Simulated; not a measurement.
# TeO2Ho2, PBE: a self-consistent calculation at fixed positions

Program: an electronic-structure code (development build), plane waves with its own PAW datasets. The cell is a known structure type with other elements put in, then strained and with its atoms displaced. It was generated, and needn't be a real material.

## Input

Lengths are in Å, energies in eV and positions fractional. Keys for the starting density, mixing and convergence are left out.

```yaml
crystal:
  lattice:
    - [0.002609, 3.903116, 0.000334]
    - [3.901068, 0.002609, 0.002441]
    - [1.94798, 1.952335, -6.165964]
  atoms:
    - { symbol: Te, position: [0.055283, 0.989603, 0.000361] }
    - { symbol: O, position: [0.253531, 0.770402, 0.478684] }
    - { symbol: O, position: [0.730979, 0.295745, 0.480096] }
    - { symbol: Ho, position: [0.3287, 0.310212, 0.337675] }
    - { symbol: Ho, position: [0.683077, 0.593277, 0.681205] }
kpoints:
  mp_grid: { grid: [5, 5, 3], shift: [0.5, 0.5, 0.5] }
magnetization:
  spin_polarized: false
scf:
  occupations: { method: fermi_dirac }
  lower_state_search: "off"
hamiltonian:
  pseudopotentials: { kind: paw }
  xc: pbe
basis:
  ecutwfc: 420
```

## Result

- Free energy: -30755.9478 eV per cell, -6151.1896 eV per atom (its zero depends on the PAW datasets)
- Energy extrapolated to zero smearing: -30755.3437 eV per cell
- Valence electrons: 70
- k-points at the start of the run: 38
- Spin: not polarised

Electrons near each atom are the smooth valence density's integral over a sphere (radii in Å: Te 1.40, O 0.95, Ho 1.40). The spheres may overlap, only waves up to 11 Å⁻¹ are summed, and the values aren't ionic charges.

| Atom | Electrons |
|---|---|
| Te 1 | 14.15 |
| O 2 | 5.75 |
| O 3 | 5.79 |
| Ho 4 | 19.34 |
| Ho 5 | 19.17 |

Long-wave Fourier components of the smooth valence density, as its integral over the cell times exp(-iG·r), in electrons:

| h k l | d, Å | Re | Im |
|---|---|---|---|
| 0 0 1 | 6.167 | -14.8 | -0.48 |
| 1 0 0 | 3.721 | -3.83 | -3.36 |
| 1 0 1 | 3.721 | -6.72 | -1.99 |
| 0 1 0 | 3.721 | -8.18 | -4.90 |
| 0 1 1 | 3.718 | 0.41 | -2.26 |
| 0 0 2 | 3.084 | 3.29 | 4.19 |
| 0 1 -1 | 2.832 | 33.5 | 9.45 |
| 1 0 -1 | 2.831 | 35.1 | -2.47 |
| 1 0 2 | 2.830 | 33.4 | -7.24 |
| 0 1 2 | 2.828 | 33.6 | 5.25 |
| 1 1 1 | 2.761 | 24.7 | 3.07 |
| 1 -1 0 | 2.757 | 23.2 | -13.9 |
| 1 1 0 | 2.521 | 5.82 | -6.08 |
| 1 1 2 | 2.519 | 3.18 | -3.24 |

This state isn't known to be the ground state.
